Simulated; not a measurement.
# URu3, r2SCAN: a self-consistent calculation at fixed positions

Program: an electronic-structure code (development build), plane waves with its own PAW datasets. The cell matches entry 1527902 of the Crystallography Open Database, at 1.046 times its volume per atom.

## Input

Lengths are in Å, energies in eV and positions fractional. Keys for the starting density, mixing and convergence are left out.

```yaml
crystal:
  lattice:
    - [4.03685282, 0.0, 0.0]
    - [0.0, 4.03685282, 0.0]
    - [0.0, 0.0, 4.03685282]
  atoms:
    - { symbol: U, position: [0.0, 0.0, 0.0], spin: 2.0 }
    - { symbol: Ru, position: [0.0, 0.5, 0.5], spin: -2.0 }
    - { symbol: Ru, position: [0.5, 0.0, 0.5], spin: 2.0 }
    - { symbol: Ru, position: [0.5, 0.5, 0.0], spin: -2.0 }
kpoints:
  mp_grid: { grid: [5, 5, 5], shift: [0.0, 0.0, 0.0] }
magnetization:
  spin_polarized: true
scf:
  occupations: { method: gaussian, width: 0.076 }
hamiltonian:
  pseudopotentials: { kind: paw }
  xc: r2scan
basis:
  ecutwfc: 500
```

## Result

- Free energy: -31772.4080 eV per cell, -7943.1020 eV per atom (its zero depends on the PAW datasets)
- Energy extrapolated to zero smearing: -31772.4045 eV per cell
- Valence electrons: 62
- k-points at the start of the run: 18
- Spin: collinear
- Total spin moment of the cell: about -0.2 μB

Electrons near each atom are the smooth valence density's integral over a sphere (radii in Å: U 1.40, Ru 1.40). The spheres may overlap, only waves up to 11 Å⁻¹ are summed, and the values aren't ionic charges. The spin moments are the program's own, from other spheres that don't overlap.

| Atom | Electrons | Spin moment, μB |
|---|---|---|
| U 1 | 11.16 | 0.14 |
| Ru 2 | 15.29 | -0.11 |
| Ru 3 | 15.29 | -0.11 |
| Ru 4 | 15.29 | -0.11 |

Long-wave Fourier components of the smooth valence density, as the integral over the cell of the density times exp(-iG·r), in electrons:

| h k l | d, Å | Re | Im |
|---|---|---|---|
| 0 0 1 | 4.037 | -3.90 | 0.00 |
| 0 1 0 | 4.037 | -3.90 | 0.00 |
| 1 0 0 | 4.037 | -3.90 | 0.00 |
| 0 1 1 | 2.854 | -4.30 | 0.00 |
| 0 1 -1 | 2.854 | -4.30 | 0.00 |
| 1 0 1 | 2.854 | -4.30 | 0.00 |
| 1 0 -1 | 2.854 | -4.30 | 0.00 |
| 1 1 0 | 2.854 | -4.30 | 0.00 |
| 1 -1 0 | 2.854 | -4.30 | 0.00 |
| 1 1 1 | 2.331 | 24.8 | 0.00 |
| 1 1 -1 | 2.331 | 24.8 | 0.00 |
| 1 -1 1 | 2.331 | 24.8 | 0.00 |
| 1 -1 -1 | 2.331 | 24.8 | 0.00 |
| 0 0 2 | 2.018 | 19.4 | 0.00 |

This state isn't known to be the ground state. An open f shell has many self-consistent states, and a run often ends in a higher one.
